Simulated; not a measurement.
# P4Ca2Be4IrMn3N, r2SCAN: a self-consistent calculation at fixed positions

Program: an electronic-structure code (development build), plane waves with its own PAW datasets. The cell is a stack of two films. It was generated, and needn't be a real material.

## Input

Lengths are in Å, energies in eV and positions fractional. Keys for the starting density, mixing and convergence are left out.

```yaml
crystal:
  lattice:
    - [3.965542, -0.025894, 0.044117]
    - [-0.025894, 3.808614, 0.024157]
    - [0.164255, 0.08994, 14.040777]
  atoms:
    - { symbol: P, position: [0.87757, 0.2011, 0.12634] }
    - { symbol: P, position: [0.372765, 0.684196, 0.319073] }
    - { symbol: Ca, position: [0.85197, 0.187265, 0.388429] }
    - { symbol: Ca, position: [0.363628, 0.662241, 0.043534] }
    - { symbol: Be, position: [0.870971, 0.211299, 0.634251] }
    - { symbol: Be, position: [0.380135, 0.710191, 0.490816] }
    - { symbol: P, position: [0.377869, 0.200708, 0.56498] }
    - { symbol: P, position: [0.872358, 0.673947, 0.568489] }
    - { symbol: Be, position: [0.350585, 0.204344, 0.225614] }
    - { symbol: Be, position: [0.858422, 0.682044, 0.219276] }
    - { symbol: Ir, position: [0.44885, 0.551264, 0.771525] }
    - { symbol: Mn, position: [0.449371, 0.076557, 0.909309] }
    - { symbol: Mn, position: [0.942884, 0.549667, 0.911716] }
    - { symbol: Mn, position: [0.924338, 0.063943, 0.776687] }
    - { symbol: "N", position: [0.94913, 0.045924, 0.906] }
kpoints:
  mp_grid: { grid: [5, 5, 2], shift: [0.5, 0.5, 0.0] }
magnetization:
  spin_polarized: false
scf:
  occupations: { method: gaussian, width: 0.1185 }
  lower_state_search: "off"
hamiltonian:
  pseudopotentials: { kind: paw }
  xc: r2scan
basis:
  ecutwfc: 500
```

## Result

- Free energy: -31096.1325 eV per cell, -2073.0755 eV per atom (its zero depends on the PAW datasets)
- Energy extrapolated to zero smearing: -31096.0863 eV per cell
- Valence electrons: 115
- k-points at the start of the run: 26
- Spin: not polarised

Electrons near each atom are the smooth valence density's integral over a sphere (radii in Å: P 1.39, Ca 1.40, Be 1.31, Ir 1.40, Mn 1.40, N 1.02). The spheres may overlap, only waves up to 11 Å⁻¹ are summed, and the values aren't ionic charges.

| Atom | Electrons |
|---|---|
| P 1 | 4.59 |
| P 2 | 4.71 |
| Ca 3 | 8.54 |
| Ca 4 | 8.78 |
| Be 5 | 2.69 |
| Be 6 | 2.32 |
| P 7 | 4.72 |
| P 8 | 4.74 |
| Be 9 | 1.84 |
| Be 10 | 1.85 |
| Ir 11 | 15.76 |
| Mn 12 | 14.99 |
| Mn 13 | 15.16 |
| Mn 14 | 14.99 |
| N 15 | 5.14 |

Long-wave Fourier components of the smooth valence density, as its integral over the cell times exp(-iG·r), in electrons:

| h k l | d, Å | Re | Im |
|---|---|---|---|
| 0 0 1 | 14.037 | 25.7 | 34.3 |
| 0 0 2 | 7.019 | -3.95 | 32.4 |
| 0 0 3 | 4.679 | -8.83 | 1.22 |
| 1 0 0 | 3.965 | 2.03 | 3.62 |
| 1 0 1 | 3.838 | -3.00 | -4.73 |
| 0 1 0 | 3.808 | 0.49 | -4.62 |
| 1 0 -1 | 3.792 | -0.22 | -5.11 |
| 0 1 1 | 3.687 | -0.22 | 5.51 |
| 0 1 -1 | 3.663 | -2.42 | 3.55 |
| 0 0 4 | 3.509 | -3.26 | -1.82 |
| 1 0 2 | 3.486 | -6.07 | 1.91 |
| 1 0 -2 | 3.418 | 5.50 | -8.97 |
| 0 1 2 | 3.365 | 5.71 | 8.66 |
| 0 1 -2 | 3.329 | -7.70 | -3.20 |

This state isn't known to be the ground state.
